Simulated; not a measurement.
# BaYRu2O5, a composed functional: a self-consistent calculation at fixed positions

Program: an electronic-structure code (development build), plane waves with its own PAW datasets. The cell is a known structure type with other elements put in, then strained and with its atoms displaced. It was generated, and needn't be a real material.

## Input

Lengths are in Å, energies in eV and positions fractional. Keys for the starting density, mixing and convergence are left out.

```yaml
crystal:
  lattice:
    - [3.807566, -0.062653, 0.115332]
    - [-0.062653, 3.940259, 0.01561]
    - [0.222306, 0.030089, 7.336248]
  atoms:
    - { symbol: Ba, position: [0.994042, 0.999622, 0.988147] }
    - { symbol: "Y", position: [0.983756, 0.992137, 0.487959] }
    - { symbol: Ru, position: [0.520216, 0.480252, 0.240858] }
    - { symbol: Ru, position: [0.507088, 0.498121, 0.734338] }
    - { symbol: O, position: [0.511634, 0.54273, 0.997398] }
    - { symbol: O, position: [0.009418, 0.519383, 0.293721] }
    - { symbol: O, position: [0.515611, 0.99374, 0.312115] }
    - { symbol: O, position: [0.03256, 0.505587, 0.681378] }
    - { symbol: O, position: [0.479389, 0.012454, 0.709116] }
kpoints:
  mp_grid: { grid: [5, 5, 3], shift: [0.0, 0.5, 0.5] }
magnetization:
  spin_polarized: false
scf:
  occupations: { method: fermi_dirac, width: 0.0162 }
  lower_state_search: "off"
hamiltonian:
  pseudopotentials: { kind: paw }
  xc: { exchange: { b88: 0.76, rpw86: 0.24 }, correlation: lda }
basis:
  ecutwfc: 420
```

## Result

- Free energy: -24747.7392 eV per cell, -2749.7488 eV per atom (its zero depends on the PAW datasets)
- Energy extrapolated to zero smearing: -24747.7359 eV per cell
- Valence electrons: 83
- k-points at the start of the run: 38
- Spin: not polarised

Electrons near each atom are the smooth valence density's integral over a sphere (radii in Å: Ba 1.40, Y 1.40, Ru 1.40, O 0.95). The spheres may overlap, only waves up to 11 Å⁻¹ are summed, and the values aren't ionic charges.

| Atom | Electrons |
|---|---|
| Ba 1 | 7.52 |
| Y 2 | 8.96 |
| Ru 3 | 16.11 |
| Ru 4 | 16.01 |
| O 5 | 5.90 |
| O 6 | 5.84 |
| O 7 | 5.82 |
| O 8 | 5.85 |
| O 9 | 5.83 |

Long-wave Fourier components of the smooth valence density, as its integral over the cell times exp(-iG·r), in electrons:

| h k l | d, Å | Re | Im |
|---|---|---|---|
| 0 0 1 | 7.326 | -3.77 | -0.12 |
| 0 1 0 | 3.939 | -16.2 | 0.74 |
| 1 0 0 | 3.801 | -16.4 | 1.74 |
| 0 0 2 | 3.663 | -21.5 | -1.77 |
| 0 1 1 | 3.483 | -5.96 | 0.85 |
| 1 0 1 | 3.461 | -3.74 | -0.40 |
| 0 1 -1 | 3.455 | -5.45 | 0.52 |
| 1 0 -1 | 3.293 | -8.81 | 1.17 |
| 1 -1 0 | 2.781 | 12.7 | -1.43 |
| 1 0 2 | 2.721 | 19.9 | 2.22 |
| 0 1 2 | 2.695 | 19.3 | 7.78 |
| 1 1 0 | 2.691 | 12.0 | 0.88 |
| 0 1 -2 | 2.670 | 20.5 | -3.39 |
| 1 -1 1 | 2.633 | 6.08 | 0.66 |

This state isn't known to be the ground state.
